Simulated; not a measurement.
# PdPtF6, r2SCAN: a self-consistent calculation at fixed positions

Program: an electronic-structure code (development build), plane waves with its own PAW datasets. The cell is a slab in vacuum. It was generated, and needn't be a real material.

## Input

Lengths are in Å, energies in eV and positions fractional. Keys for the starting density, mixing and convergence are left out.

```yaml
crystal:
  lattice:
    - [5.578349, 0.0, 0.0]
    - [0.035666, 5.03315, 0.0]
    - [0.0, 0.0, 19.60647928]
  atoms:
    - { symbol: Pd, position: [0.890465, 0.843477, 0.4661352] }
    - { symbol: Pt, position: [0.39185, 0.353393, 0.458382] }
    - { symbol: F, position: [0.541301, 0.036525, 0.4939114] }
    - { symbol: F, position: [0.661458, 0.487539, 0.43414148] }
    - { symbol: F, position: [0.440585, 0.511521, 0.55121325] }
    - { symbol: F, position: [0.19729, 0.649296, 0.43353016] }
    - { symbol: F, position: [0.083093, 0.190626, 0.49675052] }
    - { symbol: F, position: [0.919893, 0.690378, 0.56646985] }
kpoints:
  mp_grid: { grid: [3, 4, 1], shift: [0.5, 0.5, 0.0] }
magnetization:
  spin_polarized: false
scf:
  occupations: { method: cold, width: 0.058 }
  lower_state_search: "off"
hamiltonian:
  pseudopotentials: { kind: paw }
  xc: r2scan
efield:
  axis: 3
  dipole_correction: true
basis:
  ecutwfc: 500
```

## Result

- Free energy: -24369.7544 eV per cell, -3046.2193 eV per atom (its zero depends on the PAW datasets)
- Energy extrapolated to zero smearing: -24369.7511 eV per cell
- Valence electrons: 78
- k-points at the start of the run: 6
- Spin: not polarised

Electrons near each atom are the smooth valence density's integral over a sphere (radii in Å: Pd 1.40, Pt 1.40, F 0.96). The spheres may overlap, only waves up to 11 Å⁻¹ are summed, and the values aren't ionic charges.

| Atom | Electrons |
|---|---|
| Pd 1 | 16.86 |
| Pt 2 | 17.74 |
| F 3 | 6.70 |
| F 4 | 6.90 |
| F 5 | 6.56 |
| F 6 | 6.78 |
| F 7 | 6.67 |
| F 8 | 6.51 |

Long-wave Fourier components of the smooth valence density, as the integral over the cell of the density times exp(-iG·r), in electrons:

| h k l | d, Å | Re | Im |
|---|---|---|---|
| 0 0 1 | 19.607 | -74.1 | -9.13 |
| 0 0 2 | 9.803 | 63.2 | 16.9 |
| 0 0 3 | 6.535 | -47.4 | -22.5 |
| 1 0 0 | 5.578 | -2.01 | -1.08 |
| 1 0 1 | 5.365 | 0.75 | 2.60 |
| 1 0 -1 | 5.365 | 3.09 | -0.50 |
| 0 1 0 | 5.033 | -10.9 | 4.68 |
| 0 0 4 | 4.902 | 29.6 | 25.2 |
| 0 1 1 | 4.875 | 8.14 | -2.43 |
| 0 1 -1 | 4.875 | 10.5 | -5.23 |
| 1 0 2 | 4.848 | 0.33 | -3.58 |
| 1 0 -2 | 4.848 | -3.67 | 1.67 |
| 0 1 2 | 4.478 | -2.80 | -0.83 |
| 0 1 -2 | 4.478 | -6.94 | 3.76 |

This state isn't known to be the ground state.
